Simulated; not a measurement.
# LaCo2As2, a composed functional: a self-consistent calculation at fixed positions

Program: an electronic-structure code (development build), plane waves with its own PAW datasets. The cell is a known structure type with other elements put in, then strained and with its atoms displaced. It was generated, and needn't be a real material.

## Input

Lengths are in Å, energies in eV and positions fractional. Keys for the starting density, mixing and convergence are left out.

```yaml
crystal:
  lattice:
    - [0.002925, 3.956942, -0.002259]
    - [3.935322, 0.002925, -0.00929]
    - [1.982733, 1.983243, -5.734424]
  atoms:
    - { symbol: La, position: [0.996804, 0.991291, 0.000909] }
    - { symbol: Co, position: [0.734322, 0.264381, 0.508069] }
    - { symbol: Co, position: [0.255326, 0.766661, 0.48853] }
    - { symbol: As, position: [0.355914, 0.392806, 0.282405] }
    - { symbol: As, position: [0.668758, 0.653977, 0.724523] }
kpoints:
  mp_grid: { grid: [3, 3, 2], shift: [0, 0, 0] }
magnetization:
  spin_polarized: false
scf:
  occupations: { method: fermi_dirac, width: 0.026 }
hamiltonian:
  pseudopotentials: { kind: paw }
  xc:
    exchange: pbe
    correlation: pbe
    exx: [{ coeff: 0.317, omega: 1.004 }, { coeff: 0.073 }]
basis:
  ecutwfc: 420
```

## Result

The hybrid ran on the mesh above. Its free energy and density were then corrected to a 5×5×3 mesh, by adding the change that a PBE run showed between the two meshes.

- Free energy: -26220.0219 eV per cell, -5244.0044 eV per atom (its zero depends on the PAW datasets)
- Valence electrons: 75
- k-points at the start of the run: 10
- Spin: not polarised

Electrons near each atom are the smooth valence density's integral over a sphere (radii in Å: La 1.40, Co 1.39, As 1.40). The spheres may overlap, only waves up to 11 Å⁻¹ are summed, and the values aren't ionic charges.

| Atom | Electrons |
|---|---|
| La 1 | 8.17 |
| Co 2 | 16.96 |
| Co 3 | 17.00 |
| As 4 | 14.42 |
| As 5 | 14.37 |

Long-wave Fourier components of the smooth valence density, as its integral over the cell times exp(-iG·r), in electrons:

| h k l | d, Å | Re | Im |
|---|---|---|---|
| 0 0 1 | 5.729 | -27.8 | -0.27 |
| 1 0 1 | 3.741 | -10.7 | 1.71 |
| 1 0 0 | 3.739 | -8.98 | 1.04 |
| 0 1 1 | 3.727 | -6.44 | 2.44 |
| 0 1 0 | 3.716 | -9.73 | 2.58 |
| 0 0 2 | 2.864 | 9.81 | 1.29 |
| 1 1 1 | 2.792 | -2.43 | -3.13 |
| 1 -1 0 | 2.788 | -1.91 | -1.97 |
| 1 0 2 | 2.749 | 20.0 | -1.74 |
| 0 1 2 | 2.747 | 17.1 | -2.84 |
| 1 0 -1 | 2.746 | 23.7 | -0.80 |
| 0 1 -1 | 2.734 | 17.4 | -1.59 |
| 1 1 2 | 2.514 | 23.3 | -0.21 |
| 1 -1 -1 | 2.510 | 19.3 | 2.08 |

This state isn't known to be the ground state.
